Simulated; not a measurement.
# IrMn3N, r2SCAN with spin-orbit coupling: a self-consistent calculation at fixed positions

Program: an electronic-structure code (development build), plane waves with its own PAW datasets. The cell is strained, with displaced atoms. It was generated, and needn't be a real material.

## Input

Lengths are in Å, energies in eV and positions fractional. Keys for the starting density, mixing and convergence are left out.

```yaml
crystal:
  lattice:
    - [4.056136, 0.064898, -0.028413]
    - [0.064898, 4.042014, -0.023846]
    - [-0.028413, -0.023846, 3.878668]
  atoms:
    - { symbol: Ir, position: [0.990376, 0.054628, 0.01483], spin: 1, spin_axis: [-0.00733, -0.00615, 0.99995] }
    - { symbol: Mn, position: [0.004162, 0.509422, 0.497032], spin: 4.5, spin_axis: [-0.00733, -0.00615, 0.99995] }
    - { symbol: Mn, position: [0.517317, 0.007627, 0.51729], spin: 4.5, spin_axis: [-0.00733, -0.00615, 0.99995] }
    - { symbol: Mn, position: [0.545082, 0.535899, 0.981566], spin: 4.5, spin_axis: [-0.00733, -0.00615, 0.99995] }
    - { symbol: "N", position: [0.494039, 0.498784, 0.519349] }
kpoints:
  mp_grid: { grid: [5, 5, 5], shift: [0.5, 0.5, 0.0] }
magnetization:
  noncollinear: true
  spin_orbit: true
scf:
  occupations: { method: fermi_dirac }
hamiltonian:
  pseudopotentials: { kind: paw_fr }
  xc: r2scan
basis:
  ecutwfc: 500
```

## Result

- Free energy: -24019.1529 eV per cell, -4803.8306 eV per atom (its zero depends on the PAW datasets)
- Energy extrapolated to zero smearing: -24019.1112 eV per cell
- Valence electrons: 67
- k-points at the start of the run: 125
- Spin: spinor wavefunctions
- Total spin moment of the cell: about (0.0, 0.0, 4.0) μB

Electrons near each atom are the smooth valence density's integral over a sphere (radii in Å: Ir 1.40, Mn 1.40, N 1.02). The spheres may overlap, only waves up to 11 Å⁻¹ are summed, and the values aren't ionic charges. The spin moments are the program's own, under a smooth weight round each atom that overlaps its neighbours', so an atom can show some of a neighbour's spin and they needn't add up to the total.

| Atom | Electrons | Spin moment (x, y, z), μB |
|---|---|---|
| Ir 1 | 15.96 | 0.00, 0.00, 0.16 |
| Mn 2 | 14.65 | -0.03, -0.02, 3.35 |
| Mn 3 | 14.63 | -0.03, -0.02, 3.40 |
| Mn 4 | 14.94 | 0.02, 0.02, -3.13 |
| N 5 | 5.18 | 0.00, 0.00, 0.12 |

Long-wave Fourier components of the smooth valence density, as its integral over the cell times exp(-iG·r), in electrons:

| h k l | d, Å | Re | Im |
|---|---|---|---|
| 1 0 0 | 4.054 | -2.88 | 5.00 |
| 0 1 0 | 4.040 | -3.84 | -1.47 |
| 0 0 1 | 3.878 | -3.48 | 1.77 |
| 1 1 0 | 2.909 | 1.30 | -5.04 |
| 1 0 -1 | 2.822 | 3.25 | 6.34 |
| 1 -1 0 | 2.817 | 1.83 | 3.50 |
| 0 1 -1 | 2.814 | 2.84 | 0.09 |
| 1 0 1 | 2.783 | 2.39 | -0.97 |
| 0 1 1 | 2.782 | 1.79 | -2.04 |
| 1 1 -1 | 2.348 | 28.9 | -8.25 |
| 1 1 1 | 2.307 | 28.7 | -8.50 |
| 1 -1 -1 | 2.281 | 28.9 | 2.01 |
| 1 -1 1 | 2.278 | 29.3 | 1.89 |
| 2 0 0 | 2.027 | 29.4 | -5.22 |

This state isn't known to be the ground state.
